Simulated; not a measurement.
# S2Na2Cs, a composed functional: a self-consistent calculation at fixed positions

Program: an electronic-structure code (development build), plane waves with its own PAW datasets. The cell is a crystal's, with a point defect. It was generated, and needn't be a real material.

## Input

Lengths are in Å, energies in eV and positions fractional. Keys for the starting density, mixing and convergence are left out.

```yaml
crystal:
  lattice:
    - [4.976951, -0.016796, 0.095337]
    - [-0.016796, 4.908166, 0.251552]
    - [0.155356, 0.409913, 7.833767]
  atoms:
    - { symbol: S, position: [0.255418, 0.223514, 0.204624] }
    - { symbol: S, position: [0.741551, 0.76394, 0.791413] }
    - { symbol: Na, position: [0.773032, 0.264447, 0.989209] }
    - { symbol: Na, position: [0.248022, 0.767274, 0.011109] }
    - { symbol: Cs, position: [0.752209, 0.727517, 0.344077] }
kpoints:
  mp_grid: { grid: [4, 4, 3], shift: [0.0, 0.5, 0.0] }
magnetization:
  spin_polarized: false
scf:
  occupations: { method: fermi_dirac, width: 0.0132 }
  lower_state_search: "off"
hamiltonian:
  pseudopotentials: { kind: paw }
  xc: { exchange: { pbe: 0.62, rpw86: 0.38 }, correlation: pbe }
basis:
  ecutwfc: 420
```

## Result

- Free energy: -10489.7107 eV per cell, -2097.9421 eV per atom (its zero depends on the PAW datasets)
- Energy extrapolated to zero smearing: -10489.7058 eV per cell
- Valence electrons: 39
- k-points at the start of the run: 24
- Spin: not polarised

Electrons near each atom are the smooth valence density's integral over a sphere (radii in Å: S 1.32, Na 1.40, Cs 1.40). The spheres may overlap, only waves up to 11 Å⁻¹ are summed, and the values aren't ionic charges.

| Atom | Electrons |
|---|---|
| S 1 | 5.16 |
| S 2 | 5.07 |
| Na 3 | 8.24 |
| Na 4 | 8.24 |
| Cs 5 | 6.68 |

Long-wave Fourier components of the smooth valence density, as its integral over the cell times exp(-iG·r), in electrons:

| h k l | d, Å | Re | Im |
|---|---|---|---|
| 0 0 1 | 7.798 | 15.6 | -6.10 |
| 1 0 0 | 4.974 | 0.87 | 5.60 |
| 0 1 0 | 4.888 | 0.51 | 5.58 |
| 0 1 1 | 4.349 | -2.05 | -2.74 |
| 1 0 1 | 4.271 | -3.88 | -3.03 |
| 1 0 -1 | 4.120 | 5.82 | -2.78 |
| 0 1 -1 | 3.961 | 3.37 | -2.77 |
| 0 0 2 | 3.899 | 6.14 | 3.89 |
| 1 -1 0 | 3.504 | -3.50 | -1.30 |
| 1 1 0 | 3.469 | 3.33 | -3.15 |
| 1 1 1 | 3.296 | 13.0 | 0.80 |
| 1 -1 -1 | 3.253 | -12.4 | 2.62 |
| 0 1 2 | 3.215 | -4.68 | -2.15 |
| 1 -1 1 | 3.142 | -15.1 | -2.89 |

This state isn't known to be the ground state.
